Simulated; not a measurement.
# Ta4O10, r2SCAN: a self-consistent calculation at fixed positions

Program: an electronic-structure code (development build), plane waves with its own PAW datasets. The cell is strained, with displaced atoms. It was generated, and needn't be a real material.

## Input

Lengths are in Å, energies in eV and positions fractional. Keys for the starting density, mixing and convergence are left out.

```yaml
crystal:
  lattice:
    - [6.37443673, 2.20017094, 0.02063254]
    - [6.46226346, -2.43151841, -0.06389759]
    - [1.38555395, -0.11794293, -5.35003727]
  atoms:
    - { symbol: Ta, position: [0.38374493, 0.89356086, 0.73490998] }
    - { symbol: Ta, position: [0.07435699, 0.64443922, 0.76202333] }
    - { symbol: Ta, position: [0.62532288, 0.10239715, 0.25037138] }
    - { symbol: Ta, position: [0.89385432, 0.37988369, 0.22921809] }
    - { symbol: O, position: [0.08715303, 0.91508206, 0.74700839] }
    - { symbol: O, position: [0.89902032, 0.10312604, 0.23271137] }
    - { symbol: O, position: [0.42944914, 0.33625559, 0.00823422] }
    - { symbol: O, position: [0.67354973, 0.54280731, 0.48286707] }
    - { symbol: O, position: [0.5667603, 0.65747378, 0.99496111] }
    - { symbol: O, position: [0.3438368, 0.43290417, 0.52556316] }
    - { symbol: O, position: [0.71720943, 0.87702324, 0.64541095] }
    - { symbol: O, position: [0.13822618, 0.27854318, 0.85879376] }
    - { symbol: O, position: [0.27757103, 0.12657709, 0.36070056] }
    - { symbol: O, position: [0.88441718, 0.72146298, 0.14577259] }
kpoints:
  mp_grid: { grid: [4, 4, 4], shift: [0.5, 0.0, 0.0] }
magnetization:
  spin_polarized: false
scf:
  occupations: { method: cold, width: 0.2951 }
  lower_state_search: "off"
hamiltonian:
  pseudopotentials: { kind: paw }
  xc: r2scan
basis:
  ecutwfc: 500
```

## Result

- Free energy: -45475.9839 eV per cell, -3248.2846 eV per atom (its zero depends on the PAW datasets)
- Energy extrapolated to zero smearing: -45475.9839 eV per cell
- Valence electrons: 112
- k-points at the start of the run: 32
- Spin: not polarised

Electrons near each atom are the smooth valence density's integral over a sphere (radii in Å: Ta 1.40, O 0.95). The spheres may overlap, only waves up to 11 Å⁻¹ are summed, and the values aren't ionic charges.

| Atom | Electrons |
|---|---|
| Ta 1 | 12.41 |
| Ta 2 | 12.77 |
| Ta 3 | 12.91 |
| Ta 4 | 12.82 |
| O 5 | 5.88 |
| O 6 | 5.93 |
| O 7 | 6.12 |
| O 8 | 6.01 |
| O 9 | 6.08 |
| O 10 | 5.91 |
| O 11 | 6.01 |
| O 12 | 5.84 |
| O 13 | 5.90 |
| O 14 | 5.87 |

Long-wave Fourier components of the smooth valence density, as its integral over the cell times exp(-iG·r), in electrons:

| h k l | d, Å | Re | Im |
|---|---|---|---|
| 1 1 0 | 6.206 | -10.7 | 0.57 |
| 0 0 1 | 5.343 | 1.57 | 0.22 |
| 1 1 1 | 4.676 | -1.15 | -0.23 |
| 0 1 0 | 4.374 | 0.91 | -0.46 |
| 1 0 0 | 4.298 | 1.22 | 1.77 |
| 1 1 -1 | 3.621 | 0.60 | 1.60 |
| 0 1 1 | 3.609 | -26.5 | 0.57 |
| 1 0 1 | 3.442 | 25.8 | 0.74 |
| 1 0 -1 | 3.263 | -18.0 | 0.42 |
| 0 1 -1 | 3.198 | 18.9 | -1.23 |
| 1 2 0 | 3.126 | 1.54 | 0.71 |
| 2 2 0 | 3.103 | -26.6 | -1.83 |
| 2 1 0 | 3.044 | 2.19 | 2.23 |
| 2 2 1 | 3.038 | -0.56 | 0.57 |

This state isn't known to be the ground state.
